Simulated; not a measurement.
# Ba3In2Br2O5, r2SCAN: a self-consistent calculation at fixed positions

Program: an electronic-structure code (development build), plane waves with its own PAW datasets. The cell is a slab in vacuum. It was generated, and needn't be a real material.

## Input

Lengths are in Å, energies in eV and positions fractional. Keys for the starting density, mixing and convergence are left out.

```yaml
crystal:
  lattice:
    - [4.152387, 0.0, 0.0]
    - [-0.164207, 4.251814, 0.0]
    - [0.0, 0.0, 27.4938232]
  atoms:
    - { symbol: Ba, position: [0.731922, 0.731362, 0.50057256] }
    - { symbol: Ba, position: [0.708506, 0.730417, 0.64703453] }
    - { symbol: Ba, position: [0.735251, 0.73955, 0.35481333] }
    - { symbol: In, position: [0.230663, 0.222597, 0.42446235] }
    - { symbol: In, position: [0.22867, 0.223258, 0.5733915] }
    - { symbol: Br, position: [0.253668, 0.234826, 0.30916035] }
    - { symbol: Br, position: [0.210486, 0.218586, 0.69083965] }
    - { symbol: O, position: [0.741075, 0.229999, 0.41638334] }
    - { symbol: O, position: [0.24048, 0.734141, 0.4140316] }
    - { symbol: O, position: [0.717745, 0.217907, 0.58547294] }
    - { symbol: O, position: [0.209622, 0.726681, 0.58572826] }
    - { symbol: O, position: [0.218556, 0.231316, 0.5024162] }
kpoints:
  mp_grid: { grid: [4, 4, 1], shift: [0.0, 0.5, 0.0] }
magnetization:
  spin_polarized: false
scf:
  occupations: { method: gaussian, width: 0.0164 }
  lower_state_search: "off"
hamiltonian:
  pseudopotentials: { kind: paw }
  xc: r2scan
efield:
  axis: 3
  dipole_correction: true
basis:
  ecutwfc: 500
```

## Result

- Free energy: -37560.8967 eV per cell, -3130.0747 eV per atom (its zero depends on the PAW datasets)
- Energy extrapolated to zero smearing: -37560.8967 eV per cell
- Valence electrons: 100
- k-points at the start of the run: 8
- Spin: not polarised

Electrons near each atom are the smooth valence density's integral over a sphere (radii in Å: Ba 1.40, In 1.40, Br 1.40, O 0.95). The spheres may overlap, only waves up to 11 Å⁻¹ are summed, and the values aren't ionic charges.

| Atom | Electrons |
|---|---|
| Ba 1 | 7.32 |
| Ba 2 | 7.42 |
| Ba 3 | 7.43 |
| In 4 | 11.71 |
| In 5 | 11.87 |
| Br 6 | 6.18 |
| Br 7 | 6.18 |
| O 8 | 5.73 |
| O 9 | 5.71 |
| O 10 | 5.72 |
| O 11 | 5.70 |
| O 12 | 5.75 |

Long-wave Fourier components of the smooth valence density, as its integral over the cell times exp(-iG·r), in electrons:

| h k l | d, Å | Re | Im |
|---|---|---|---|
| 0 0 1 | 27.494 | -76.4 | 0.11 |
| 0 0 2 | 13.747 | 26.8 | -0.08 |
| 0 0 3 | 9.165 | 9.83 | 0.03 |
| 0 0 4 | 6.873 | -18.2 | -0.24 |
| 0 0 5 | 5.499 | 13.8 | 0.76 |
| 0 0 6 | 4.582 | -14.5 | -1.35 |
| 0 1 0 | 4.252 | 3.91 | -16.5 |
| 0 1 1 | 4.202 | -3.12 | 13.2 |
| 0 1 -1 | 4.202 | -2.98 | 12.8 |
| 1 0 0 | 4.149 | 2.20 | -16.6 |
| 1 0 1 | 4.103 | -2.19 | 13.6 |
| 1 0 -1 | 4.103 | -1.83 | 12.4 |
| 0 1 2 | 4.062 | 1.34 | -7.33 |
| 0 1 -2 | 4.062 | 1.43 | -7.11 |

This state isn't known to be the ground state.
